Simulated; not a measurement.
# VF3, a composed functional: a self-consistent calculation at fixed positions

Program: an electronic-structure code (development build), plane waves with its own PAW datasets. The cell is a known structure type with other elements put in, then strained and with its atoms displaced. It was generated, and needn't be a real material.

## Input

Lengths are in Å, energies in eV and positions fractional. Keys for the starting density, mixing and convergence are left out.

```yaml
crystal:
  lattice:
    - [3.801396, 0.0, -0.000234]
    - [0.0, 3.801516, -0.000171]
    - [-0.000234, -0.000171, 3.80142]
  atoms:
    - { symbol: V, position: [0.011336, 0.99084, 0.962661] }
    - { symbol: F, position: [0.470628, 0.000338, 0.945021] }
    - { symbol: F, position: [0.983011, 0.434528, 0.93022] }
    - { symbol: F, position: [0.928292, 0.028975, 0.502123] }
kpoints:
  mp_grid: { grid: [5, 5, 5], shift: [0.0, 0.0, 0.0] }
magnetization:
  spin_polarized: false
scf:
  occupations: { method: cold, width: 0.2427 }
  lower_state_search: "off"
hamiltonian:
  pseudopotentials: { kind: paw }
  xc: { exchange: { slater: 0.27, rpw86: 0.73 }, correlation: pbe }
basis:
  ecutwfc: 420
```

## Result

- Free energy: -5330.1295 eV per cell, -1332.5324 eV per atom (its zero depends on the PAW datasets)
- Energy extrapolated to zero smearing: -5330.1180 eV per cell
- Valence electrons: 34
- k-points at the start of the run: 63
- Spin: not polarised

Electrons near each atom are the smooth valence density's integral over a sphere (radii in Å: V 1.40, F 0.96). The spheres may overlap, only waves up to 11 Å⁻¹ are summed, and the values aren't ionic charges.

| Atom | Electrons |
|---|---|
| V 1 | 13.94 |
| F 2 | 6.78 |
| F 3 | 6.81 |
| F 4 | 6.76 |

Long-wave Fourier components of the smooth valence density, as its integral over the cell times exp(-iG·r), in electrons:

| h k l | d, Å | Re | Im |
|---|---|---|---|
| 0 1 0 | 3.801 | 15.8 | -2.99 |
| 0 0 1 | 3.801 | 14.2 | 6.88 |
| 1 0 0 | 3.801 | 14.9 | 1.49 |
| 1 0 -1 | 2.688 | 2.43 | -5.47 |
| 0 1 -1 | 2.688 | 2.13 | -2.12 |
| 1 -1 0 | 2.688 | 1.79 | 2.63 |
| 1 1 0 | 2.688 | 3.06 | -2.26 |
| 0 1 1 | 2.688 | 3.69 | 1.05 |
| 1 0 1 | 2.688 | 2.84 | -0.89 |
| 1 1 -1 | 2.195 | -6.69 | -2.50 |
| 1 -1 -1 | 2.195 | -5.06 | -1.26 |
| 1 -1 1 | 2.195 | -5.30 | -4.62 |
| 1 1 1 | 2.195 | -4.28 | -5.49 |
| 0 2 0 | 1.901 | 15.2 | 2.08 |

This state isn't known to be the ground state.
